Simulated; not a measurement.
# Pt4Ge4, a composed functional: a self-consistent calculation at fixed positions

Program: an electronic-structure code (development build), plane waves with its own PAW datasets. The cell is disordered. It was generated, and needn't be a real material.

## Input

Lengths are in Å, energies in eV and positions fractional. Keys for the starting density, mixing and convergence are left out.

```yaml
crystal:
  lattice:
    - [5.51779, 1.032628, 0.090117]
    - [0.209331, 5.002527, 0.367501]
    - [-0.160669, 0.193892, 5.332764]
  atoms:
    - { symbol: Pt, position: [0.343461, 0.336176, 0.816752] }
    - { symbol: Pt, position: [0.797343, 0.088269, 0.3877] }
    - { symbol: Pt, position: [0.293468, 0.100313, 0.313893] }
    - { symbol: Pt, position: [0.639638, 0.611951, 0.527709] }
    - { symbol: Ge, position: [0.91288, 0.452424, 0.035938] }
    - { symbol: Ge, position: [0.144017, 0.630499, 0.374804] }
    - { symbol: Ge, position: [0.488228, 0.775825, 0.96979] }
    - { symbol: Ge, position: [0.883235, 0.976895, 0.891235] }
kpoints:
  mp_grid: { grid: [4, 4, 4], shift: [0.0, 0.5, 0.5] }
magnetization:
  spin_polarized: false
scf:
  occupations: { method: fermi_dirac }
  lower_state_search: "off"
hamiltonian:
  pseudopotentials: { kind: paw }
  xc: { exchange: { b88: 0.49, rpw86: 0.51 }, correlation: lyp }
basis:
  ecutwfc: 420
```

## Result

- Free energy: -67537.1345 eV per cell, -8442.1418 eV per atom (its zero depends on the PAW datasets)
- Energy extrapolated to zero smearing: -67537.0685 eV per cell
- Valence electrons: 128
- k-points at the start of the run: 32
- Spin: not polarised

Electrons near each atom are the smooth valence density's integral over a sphere (radii in Å: Pt 1.40, Ge 1.40). The spheres may overlap, only waves up to 11 Å⁻¹ are summed, and the values aren't ionic charges.

| Atom | Electrons |
|---|---|
| Pt 1 | 16.91 |
| Pt 2 | 16.98 |
| Pt 3 | 16.97 |
| Pt 4 | 16.92 |
| Ge 5 | 13.12 |
| Ge 6 | 12.95 |
| Ge 7 | 12.95 |
| Ge 8 | 12.86 |

Long-wave Fourier components of the smooth valence density, as its integral over the cell times exp(-iG·r), in electrons:

| h k l | d, Å | Re | Im |
|---|---|---|---|
| 1 0 0 | 5.467 | -3.04 | 2.96 |
| 0 0 1 | 5.305 | -1.69 | -8.64 |
| 0 1 0 | 4.860 | -0.20 | -0.96 |
| 1 1 0 | 4.128 | -5.99 | -0.64 |
| 1 0 -1 | 3.870 | 8.18 | 8.56 |
| 0 1 1 | 3.803 | -1.27 | -11.7 |
| 1 0 1 | 3.747 | -0.85 | -13.4 |
| 0 1 -1 | 3.398 | 0.54 | 7.59 |
| 1 1 1 | 3.377 | -15.9 | -2.93 |
| 1 -1 0 | 3.280 | 10.6 | 11.6 |
| 1 1 -1 | 3.151 | -1.66 | -7.86 |
| 1 -1 -1 | 2.917 | 3.06 | -15.2 |
| 2 0 0 | 2.733 | -10.2 | 19.8 |
| 1 -1 1 | 2.678 | -9.77 | 29.2 |

This state isn't known to be the ground state.
